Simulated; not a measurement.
# C7NH9, r2SCAN: a self-consistent calculation at fixed positions

Program: an electronic-structure code (development build), plane waves with its own PAW datasets. The system is an isolated atom, molecule or cluster in a periodic box.

## Input

Lengths are in Å, energies in eV and positions fractional. Keys for the starting density, mixing and convergence are left out.

```yaml
crystal:
  lattice:
    - [13.021048, 0.0, 0.0]
    - [0.0, 13.023548, 0.0]
    - [0.0, 0.0, 13.918587]
  atoms:
    - { symbol: C, position: [0.560774945, 0.604168614, 0.53950563] }
    - { symbol: C, position: [0.505280237, 0.592466512, 0.626978763] }
    - { symbol: "N", position: [0.436268401, 0.522857559, 0.635259823] }
    - { symbol: C, position: [0.40181484, 0.463605933, 0.559631868] }
    - { symbol: C, position: [0.449318709, 0.473909268, 0.470946045] }
    - { symbol: C, position: [0.529636314, 0.550078985, 0.453516002] }
    - { symbol: C, position: [0.575863158, 0.55760403, 0.360805426] }
    - { symbol: C, position: [0.413871041, 0.39841903, 0.391961405] }
    - { symbol: H, position: [0.615897304, 0.658396269, 0.53342681] }
    - { symbol: H, position: [0.529000261, 0.646977704, 0.6803632] }
    - { symbol: H, position: [0.343680339, 0.406634925, 0.572187115] }
    - { symbol: H, position: [0.54036251, 0.609397916, 0.3196368] }
    - { symbol: H, position: [0.577228303, 0.483952478, 0.331125836] }
    - { symbol: H, position: [0.658330664, 0.583300654, 0.370742393] }
    - { symbol: H, position: [0.341669336, 0.38282917, 0.403017024] }
    - { symbol: H, position: [0.463625542, 0.341603731, 0.38557629] }
    - { symbol: H, position: [0.415626377, 0.449274869, 0.32337114] }
kpoints:
  mp_grid: { grid: [1, 1, 1], shift: [0.0, 0.0, 0.0] }
magnetization:
  spin_polarized: false
scf:
  occupations: { method: fermi_dirac }
  lower_state_search: "off"
hamiltonian:
  pseudopotentials: { kind: paw }
  xc: r2scan
basis:
  ecutwfc: 500
```

## Result

- Free energy: -2289.1053 eV per cell, -134.6533 eV per atom (its zero depends on the PAW datasets)
- Energy extrapolated to zero smearing: -2289.1053 eV per cell
- Valence electrons: 42
- k-points at the start of the run: 1
- Spin: not polarised

Electrons near each atom are the smooth valence density's integral over a sphere (radii in Å: C 1.06, N 1.02, H 0.66). The spheres may overlap, only waves up to 11 Å⁻¹ are summed, and the values aren't ionic charges.

| Atom | Electrons |
|---|---|
| C 1 | 4.66 |
| C 2 | 4.96 |
| N 3 | 5.52 |
| C 4 | 4.76 |
| C 5 | 4.62 |
| C 6 | 4.65 |
| C 7 | 4.90 |
| C 8 | 4.79 |
| H 9 | 0.99 |
| H 10 | 0.90 |
| H 11 | 0.90 |
| H 12 | 1.00 |
| H 13 | 0.94 |
| H 14 | 0.83 |
| H 15 | 1.04 |
| H 16 | 1.01 |
| H 17 | 0.80 |

Long-wave Fourier components of the smooth valence density, as its integral over the cell times exp(-iG·r), in electrons:

| h k l | d, Å | Re | Im |
|---|---|---|---|
| 0 0 1 | 13.919 | -32.2 | -1.23 |
| 0 1 0 | 13.024 | -36.0 | 4.23 |
| 1 0 0 | 13.021 | -36.3 | -3.39 |
| 0 1 1 | 9.510 | 24.2 | -1.97 |
| 0 1 -1 | 9.510 | 31.0 | -3.82 |
| 1 0 1 | 9.509 | 30.0 | 3.47 |
| 1 0 -1 | 9.509 | 25.7 | 2.35 |
| 1 1 0 | 9.208 | 25.5 | -1.03 |
| 1 -1 0 | 9.208 | 36.9 | 7.66 |
| 1 1 1 | 7.680 | -18.6 | 1.34 |
| 1 1 -1 | 7.680 | -20.1 | -1.03 |
| 1 -1 1 | 7.680 | -34.1 | -7.91 |
| 1 -1 -1 | 7.680 | -22.9 | -3.90 |
| 0 0 2 | 6.959 | 11.1 | 1.03 |

This state isn't known to be the ground state.
